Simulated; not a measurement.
# Li2S2Cu2F2, r2SCAN: a self-consistent calculation at fixed positions

Program: an electronic-structure code (development build), plane waves with its own PAW datasets. The cell is a known structure type with other elements put in, at an estimated volume. It was generated, and needn't be a real material.

## Input

Lengths are in Å, energies in eV and positions fractional. Keys for the starting density, mixing and convergence are left out.

```yaml
crystal:
  lattice:
    - [3.565857, 0.0, 0.0]
    - [0.0, 3.565857, 0.0]
    - [0.0, 0.0, 7.805044]
  atoms:
    - { symbol: Li, position: [0.25, 0.25, 0.1677] }
    - { symbol: Li, position: [0.75, 0.75, 0.8323] }
    - { symbol: S, position: [0.25, 0.25, 0.6648] }
    - { symbol: S, position: [0.75, 0.75, 0.3352] }
    - { symbol: Cu, position: [0.25, 0.75, 0.0], spin: 1.0 }
    - { symbol: Cu, position: [0.75, 0.25, 0.0], spin: 1.0 }
    - { symbol: F, position: [0.25, 0.75, 0.5] }
    - { symbol: F, position: [0.75, 0.25, 0.5] }
kpoints:
  mp_grid: { grid: [5, 5, 3], shift: [0.5, 0.5, 0.5] }
magnetization:
  spin_polarized: true
scf:
  occupations: { method: gaussian, width: 0.1711 }
hamiltonian:
  pseudopotentials: { kind: paw }
  xc: r2scan
total_charge: -1
basis:
  ecutwfc: 500
```

## Result

- Free energy: -17087.3871 eV per cell, -2135.9234 eV per atom (its zero depends on the PAW datasets)
- Energy extrapolated to zero smearing: -17087.3623 eV per cell
- Valence electrons: 71
- k-points at the start of the run: 38 (the crystal's symmetry wasn't imposed)
- Spin: collinear
- Total spin moment of the cell: about 0.0 μB

Electrons near each atom are the smooth valence density's integral over a sphere (radii in Å: Li 1.40, S 1.32, Cu 1.40, F 0.96). The spheres may overlap, only waves up to 11 Å⁻¹ are summed, and the values aren't ionic charges. The spin moments are the program's own, from other spheres that don't overlap.

| Atom | Electrons | Spin moment, μB |
|---|---|---|
| Li 1 | 3.42 | 0.00 |
| Li 2 | 3.42 | 0.00 |
| S 3 | 5.12 | -0.27 |
| S 4 | 5.12 | 0.27 |
| Cu 5 | 18.70 | 0.00 |
| Cu 6 | 18.70 | 0.00 |
| F 7 | 6.71 | 0.00 |
| F 8 | 6.71 | 0.00 |

Long-wave Fourier components of the smooth valence density, as its integral over the cell times exp(-iG·r), in electrons:

| h k l | d, Å | Re | Im |
|---|---|---|---|
| 0 0 1 | 7.805 | 20.1 | 0.00 |
| 0 0 2 | 3.902 | 38.4 | 0.00 |
| 0 1 1 | 3.243 | 1.68 | 0.00 |
| 0 1 -1 | 3.243 | -1.68 | 0.00 |
| 1 0 1 | 3.243 | 1.68 | 0.00 |
| 1 0 -1 | 3.243 | -1.68 | 0.00 |
| 0 1 2 | 2.632 | -6.35 | 0.00 |
| 0 1 -2 | 2.632 | 6.35 | 0.00 |
| 1 0 2 | 2.632 | -6.35 | 0.00 |
| 1 0 -2 | 2.632 | 6.35 | 0.00 |
| 0 0 3 | 2.602 | 17.6 | 0.00 |
| 1 1 0 | 2.521 | 29.7 | 0.00 |
| 1 -1 0 | 2.521 | -29.7 | 0.00 |
| 1 1 1 | 2.399 | 16.2 | 0.00 |

This state isn't known to be the ground state.
